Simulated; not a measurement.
# Si2Y2O8, a composed functional: a self-consistent calculation at fixed positions

Program: an electronic-structure code (development build), plane waves with its own PAW datasets. The cell is a known structure type with other elements put in, then strained and with its atoms displaced. It was generated, and needn't be a real material.

## Input

Lengths are in Å, energies in eV and positions fractional. Keys for the starting density, mixing and convergence are left out.

```yaml
crystal:
  lattice:
    - [-3.582088, 3.461501, 3.248732]
    - [3.480482, -3.446379, 3.119362]
    - [3.632482, 3.496772, -3.231972]
  atoms:
    - { symbol: Si, position: [0.402658, 0.653006, 0.757194] }
    - { symbol: Si, position: [0.60471, 0.348013, 0.218696] }
    - { symbol: "Y", position: [0.87041, 0.114042, 0.755885] }
    - { symbol: "Y", position: [0.145817, 0.897521, 0.262417] }
    - { symbol: O, position: [0.314291, 0.198944, 0.126374] }
    - { symbol: O, position: [0.168132, 0.604665, 0.904466] }
    - { symbol: O, position: [0.630802, 0.205246, 0.401135] }
    - { symbol: O, position: [0.175114, 0.252879, 0.563498] }
    - { symbol: O, position: [0.726714, 0.796662, 0.962782] }
    - { symbol: O, position: [0.847087, 0.739258, 0.460947] }
    - { symbol: O, position: [0.385531, 0.788057, 0.571254] }
    - { symbol: O, position: [0.842118, 0.362111, 0.113675] }
kpoints:
  mp_grid: { grid: [4, 4, 4], shift: [0.0, 0.5, 0.0] }
magnetization:
  spin_polarized: false
scf:
  occupations: { method: fermi_dirac, width: 0.1317 }
  lower_state_search: "off"
hamiltonian:
  pseudopotentials: { kind: paw }
  xc: { exchange: r2scan, correlation: pbe }
basis:
  ecutwfc: 500
```

## Result

- Free energy: -13555.8956 eV per cell, -1129.6580 eV per atom (its zero depends on the PAW datasets)
- Energy extrapolated to zero smearing: -13555.6391 eV per cell
- Valence electrons: 78
- k-points at the start of the run: 32
- Spin: not polarised

Electrons near each atom are the smooth valence density's integral over a sphere (radii in Å: Si 1.40, Y 1.40, O 0.95). The spheres may overlap, only waves up to 11 Å⁻¹ are summed, and the values aren't ionic charges.

| Atom | Electrons |
|---|---|
| Si 1 | 6.45 |
| Si 2 | 7.89 |
| Y 3 | 8.77 |
| Y 4 | 8.92 |
| O 5 | 6.08 |
| O 6 | 5.67 |
| O 7 | 5.85 |
| O 8 | 5.67 |
| O 9 | 5.88 |
| O 10 | 5.64 |
| O 11 | 5.95 |
| O 12 | 5.74 |

Long-wave Fourier components of the smooth valence density, as its integral over the cell times exp(-iG·r), in electrons:

| h k l | d, Å | Re | Im |
|---|---|---|---|
| 0 0 1 | 5.009 | -1.78 | -3.16 |
| 1 -1 0 | 4.937 | -1.44 | -0.02 |
| 1 0 -1 | 4.819 | 4.50 | 0.35 |
| 1 0 0 | 4.709 | 7.02 | -0.19 |
| 0 1 -1 | 4.685 | -0.64 | 1.12 |
| 0 1 0 | 4.669 | 7.16 | -1.07 |
| 1 -1 -1 | 3.555 | 22.5 | 0.64 |
| 1 -1 1 | 3.479 | -24.0 | 2.31 |
| 1 1 -1 | 3.183 | -1.28 | 0.84 |
| 1 0 -2 | 2.878 | 4.16 | 1.51 |
| 2 -1 -1 | 2.856 | -9.07 | 1.71 |
| 0 1 -2 | 2.829 | 3.57 | 6.75 |
| 0 1 1 | 2.818 | -8.90 | -1.48 |
| 2 -1 0 | 2.813 | 0.93 | 0.24 |

This state isn't known to be the ground state.
